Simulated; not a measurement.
# Rh2EuIO4, PBE: a self-consistent calculation at fixed positions

Program: an electronic-structure code (development build), plane waves with its own PAW datasets. The cell is a known structure type with other elements put in, then strained and with its atoms displaced. It was generated, and needn't be a real material.

## Input

Lengths are in Å, energies in eV and positions fractional. Keys for the starting density, mixing and convergence are left out.

```yaml
crystal:
  lattice:
    - [3.49251, -0.002168, -0.036842]
    - [-0.002168, 3.550268, -0.004613]
    - [-0.089778, -0.01124, 8.750637]
  atoms:
    - { symbol: Rh, position: [0.51497, 0.504472, 0.739537] }
    - { symbol: Rh, position: [0.539538, 0.512202, 0.245765] }
    - { symbol: Eu, position: [0.015053, 0.997917, 0.006638] }
    - { symbol: I, position: [0.969274, 0.965852, 0.500751] }
    - { symbol: O, position: [0.493657, 0.951688, 0.846219] }
    - { symbol: O, position: [0.989187, 0.519586, 0.850805] }
    - { symbol: O, position: [0.490744, 0.047091, 0.141819] }
    - { symbol: O, position: [0.02936, 0.500683, 0.127298] }
kpoints:
  mp_grid: { grid: [5, 5, 2], shift: [0.5, 0.0, 0.5] }
magnetization:
  spin_polarized: false
scf:
  occupations: { method: fermi_dirac }
  lower_state_search: "off"
hamiltonian:
  pseudopotentials: { kind: paw }
  xc: pbe
basis:
  ecutwfc: 420
```

## Result

- Free energy: -31344.1636 eV per cell, -3918.0204 eV per atom (its zero depends on the PAW datasets)
- Energy extrapolated to zero smearing: -31343.8499 eV per cell
- Valence electrons: 92
- k-points at the start of the run: 25
- Spin: not polarised

Electrons near each atom are the smooth valence density's integral over a sphere (radii in Å: Rh 1.40, Eu 1.40, I 1.40, O 0.95). The spheres may overlap, only waves up to 11 Å⁻¹ are summed, and the values aren't ionic charges.

| Atom | Electrons |
|---|---|
| Rh 1 | 16.62 |
| Rh 2 | 16.51 |
| Eu 3 | 15.64 |
| I 4 | 15.06 |
| O 5 | 5.76 |
| O 6 | 5.75 |
| O 7 | 5.83 |
| O 8 | 5.82 |

Long-wave Fourier components of the smooth valence density, as its integral over the cell times exp(-iG·r), in electrons:

| h k l | d, Å | Re | Im |
|---|---|---|---|
| 0 0 1 | 8.749 | 13.6 | 0.18 |
| 0 0 2 | 4.375 | -5.68 | -4.05 |
| 0 1 0 | 3.550 | -1.97 | 4.52 |
| 1 0 0 | 3.492 | -1.28 | 4.18 |
| 0 1 -1 | 3.293 | 1.75 | -1.35 |
| 0 1 1 | 3.287 | -2.49 | -2.44 |
| 1 0 -1 | 3.267 | -0.18 | -3.38 |
| 1 0 1 | 3.220 | 1.30 | -4.08 |
| 0 0 3 | 2.916 | -14.9 | -3.34 |
| 0 1 -2 | 2.760 | 39.4 | -0.30 |
| 1 0 -2 | 2.757 | 39.2 | -3.36 |
| 0 1 2 | 2.753 | 34.0 | 1.79 |
| 1 0 2 | 2.702 | 36.6 | -1.28 |
| 1 -1 0 | 2.491 | 19.1 | -3.56 |

This state isn't known to be the ground state.
